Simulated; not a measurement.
# O, PBE: a self-consistent calculation at fixed positions

Program: an electronic-structure code (development build), plane waves with its own PAW datasets. The system is an isolated atom, molecule or cluster in a periodic box.

## Input

Lengths are in Å, energies in eV and positions fractional. Keys for the starting density, mixing and convergence are left out.

```yaml
crystal:
  lattice:
    - [8.554543, 0.0, 0.0]
    - [0.0, 6.395598, 0.0]
    - [0.0, 0.0, 9.540093]
  atoms:
    - { symbol: O, position: [0.21662, 0.337359, 0.687847] }
kpoints:
  mp_grid: { grid: [1, 1, 1], shift: [0.0, 0.0, 0.0] }
magnetization:
  spin_polarized: false
scf:
  occupations: { method: fermi_dirac }
  lower_state_search: "off"
hamiltonian:
  pseudopotentials: { kind: paw }
  xc: pbe
basis:
  ecutwfc: 420
```

## Result

- Free energy: -560.3371 eV per cell, -560.3371 eV per atom (its zero depends on the PAW datasets)
- Energy extrapolated to zero smearing: -560.1461 eV per cell
- Valence electrons: 6
- k-points at the start of the run: 1
- Spin: not polarised

Electrons near each atom are the smooth valence density's integral over a sphere (radii in Å: O 0.95). The spheres may overlap, only waves up to 11 Å⁻¹ are summed, and the values aren't ionic charges.

| Atom | Electrons |
|---|---|
| O 1 | 5.00 |

Long-wave Fourier components of the smooth valence density, as its integral over the cell times exp(-iG·r), in electrons:

| h k l | d, Å | Re | Im |
|---|---|---|---|
| 0 0 1 | 9.540 | -2.20 | 5.34 |
| 1 0 0 | 8.555 | 1.19 | -5.59 |
| 0 1 0 | 6.396 | -2.87 | -4.70 |
| 1 0 1 | 6.369 | 4.54 | 3.11 |
| 1 0 -1 | 6.369 | -5.41 | 0.99 |
| 0 1 1 | 5.312 | 5.24 | -0.84 |
| 0 1 -1 | 5.312 | -3.13 | 4.28 |
| 1 1 0 | 5.122 | -4.96 | 1.75 |
| 1 -1 0 | 5.122 | 3.82 | 3.62 |
| 0 0 2 | 4.770 | -3.66 | -3.63 |
| 1 1 1 | 4.513 | 0.26 | -5.06 |
| 1 1 -1 | 4.513 | 3.38 | 3.78 |
| 1 -1 1 | 4.513 | -4.63 | 2.07 |
| 1 -1 -1 | 4.513 | 1.82 | -4.73 |

This state isn't known to be the ground state.
